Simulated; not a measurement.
# N2CTeO6, a composed functional: a self-consistent calculation at fixed positions

Program: an electronic-structure code (development build), plane waves with its own PAW datasets. The cell is a known structure type with other elements put in, then strained and with its atoms displaced. It was generated, and needn't be a real material.

## Input

Lengths are in Å, energies in eV and positions fractional. Keys for the starting density, mixing and convergence are left out.

```yaml
crystal:
  lattice:
    - [-0.031551, 3.447755, 3.464234]
    - [3.385854, -0.107156, 3.539839]
    - [3.311088, 3.448595, -0.032391]
  atoms:
    - { symbol: "N", position: [0.246487, 0.257427, 0.246425] }
    - { symbol: "N", position: [0.755989, 0.750792, 0.746892] }
    - { symbol: C, position: [0.999769, 0.999721, 0.999872] }
    - { symbol: Te, position: [0.498499, 0.501569, 0.5048] }
    - { symbol: O, position: [0.731157, 0.268695, 0.262244] }
    - { symbol: O, position: [0.28012, 0.729578, 0.264375] }
    - { symbol: O, position: [0.26457, 0.731003, 0.740895] }
    - { symbol: O, position: [0.737652, 0.268583, 0.723127] }
    - { symbol: O, position: [0.271949, 0.268246, 0.734492] }
    - { symbol: O, position: [0.731695, 0.732792, 0.273022] }
kpoints:
  mp_grid: { grid: [3, 3, 3], shift: [0, 0, 0] }
magnetization:
  spin_polarized: false
scf:
  occupations: { method: fermi_dirac }
hamiltonian:
  pseudopotentials: { kind: paw }
  xc:
    exchange: pbe
    correlation: pbe
    exx: [{ coeff: 0.218, omega: 0.981 }, { coeff: 0.049 }]
basis:
  ecutwfc: 420
```

## Result

The hybrid ran on the mesh above. Its free energy and density were then corrected to a 5×5×5 mesh, by adding the change that a PBE run showed between the two meshes.

- Free energy: -11355.3497 eV per cell, -1135.5350 eV per atom (its zero depends on the PAW datasets)
- Valence electrons: 66
- k-points at the start of the run: 14
- Spin: not polarised

Electrons near each atom are the smooth valence density's integral over a sphere (radii in Å: N 1.02, C 1.06, Te 1.40, O 0.95). The spheres may overlap, only waves up to 11 Å⁻¹ are summed, and the values aren't ionic charges.

| Atom | Electrons |
|---|---|
| N 1 | 3.98 |
| N 2 | 3.98 |
| C 3 | 3.07 |
| Te 4 | 21.02 |
| O 5 | 6.02 |
| O 6 | 5.96 |
| O 7 | 6.10 |
| O 8 | 5.97 |
| O 9 | 5.94 |
| O 10 | 5.92 |

Long-wave Fourier components of the smooth valence density, as its integral over the cell times exp(-iG·r), in electrons:

| h k l | d, Å | Re | Im |
|---|---|---|---|
| 0 1 0 | 4.093 | -12.6 | 0.12 |
| 1 0 0 | 3.979 | -12.1 | -0.04 |
| 0 0 1 | 3.974 | -11.9 | 0.33 |
| 1 1 1 | 3.929 | -12.1 | 0.40 |
| 1 1 0 | 3.517 | 15.6 | 0.03 |
| 1 0 1 | 3.499 | 15.6 | -0.45 |
| 0 1 1 | 3.363 | 15.0 | -0.12 |
| 0 1 -1 | 2.519 | 7.04 | 0.11 |
| 1 -1 0 | 2.463 | 6.73 | 0.54 |
| 1 2 1 | 2.445 | 6.61 | -0.27 |
| 2 1 1 | 2.444 | 6.89 | 0.74 |
| 1 0 -1 | 2.416 | 6.50 | -0.81 |
| 1 1 2 | 2.388 | 6.40 | -1.05 |
| 1 2 0 | 2.142 | -4.82 | 0.07 |

This state isn't known to be the ground state.
